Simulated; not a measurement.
# NaCl, r2SCAN: a self-consistent calculation at fixed positions

Program: an electronic-structure code (development build), plane waves with its own PAW datasets. The cell matches entry 2108652 of the Crystallography Open Database, at 0.987 times its volume per atom.

## Input

Lengths are in Å, energies in eV and positions fractional. Keys for the starting density, mixing and convergence are left out.

```yaml
crystal:
  lattice:
    - [0.0, 2.789623, 2.789623]
    - [2.789623, 0.0, 2.789623]
    - [2.789623, 2.789623, 0.0]
  atoms:
    - { symbol: Na, position: [0.0, 0.0, 0.0] }
    - { symbol: Cl, position: [0.5, 0.5, 0.5] }
kpoints:
  mp_grid: { grid: [6, 6, 6], shift: [0.0, 0.0, 0.0] }
magnetization:
  spin_polarized: false
scf:
  occupations: { method: gaussian, width: 0.0162 }
  lower_state_search: "off"
hamiltonian:
  pseudopotentials: { kind: paw }
  xc: r2scan
basis:
  ecutwfc: 500
```

## Result

- Free energy: -2576.3266 eV per cell, -1288.1633 eV per atom (its zero depends on the PAW datasets)
- Energy extrapolated to zero smearing: -2576.3266 eV per cell
- Valence electrons: 16
- k-points at the start of the run: 16
- Spin: not polarised

Electrons near each atom are the smooth valence density's integral over a sphere (radii in Å: Na 1.40, Cl 1.28). The spheres may overlap, only waves up to 11 Å⁻¹ are summed, and the values aren't ionic charges.

| Atom | Electrons |
|---|---|
| Na 1 | 8.27 |
| Cl 2 | 6.27 |

Long-wave Fourier components of the smooth valence density, as its integral over the cell times exp(-iG·r), in electrons:

| h k l | d, Å | Re | Im |
|---|---|---|---|
| 0 0 1 | 3.221 | 2.92 | 0.00 |
| 0 1 0 | 3.221 | 2.92 | 0.00 |
| 1 0 0 | 3.221 | 2.92 | 0.00 |
| 1 1 1 | 3.221 | 2.92 | 0.00 |
| 0 1 1 | 2.790 | 9.63 | 0.00 |
| 1 0 1 | 2.790 | 9.63 | 0.00 |
| 1 1 0 | 2.790 | 9.63 | 0.00 |
| 0 1 -1 | 1.973 | 6.57 | 0.00 |
| 1 0 -1 | 1.973 | 6.57 | 0.00 |
| 1 1 2 | 1.973 | 6.57 | 0.00 |
| 1 -1 0 | 1.973 | 6.57 | 0.00 |
| 1 2 1 | 1.973 | 6.57 | 0.00 |
| 2 1 1 | 1.973 | 6.57 | 0.00 |
| 0 1 2 | 1.682 | 4.01 | 0.00 |

This state isn't known to be the ground state.
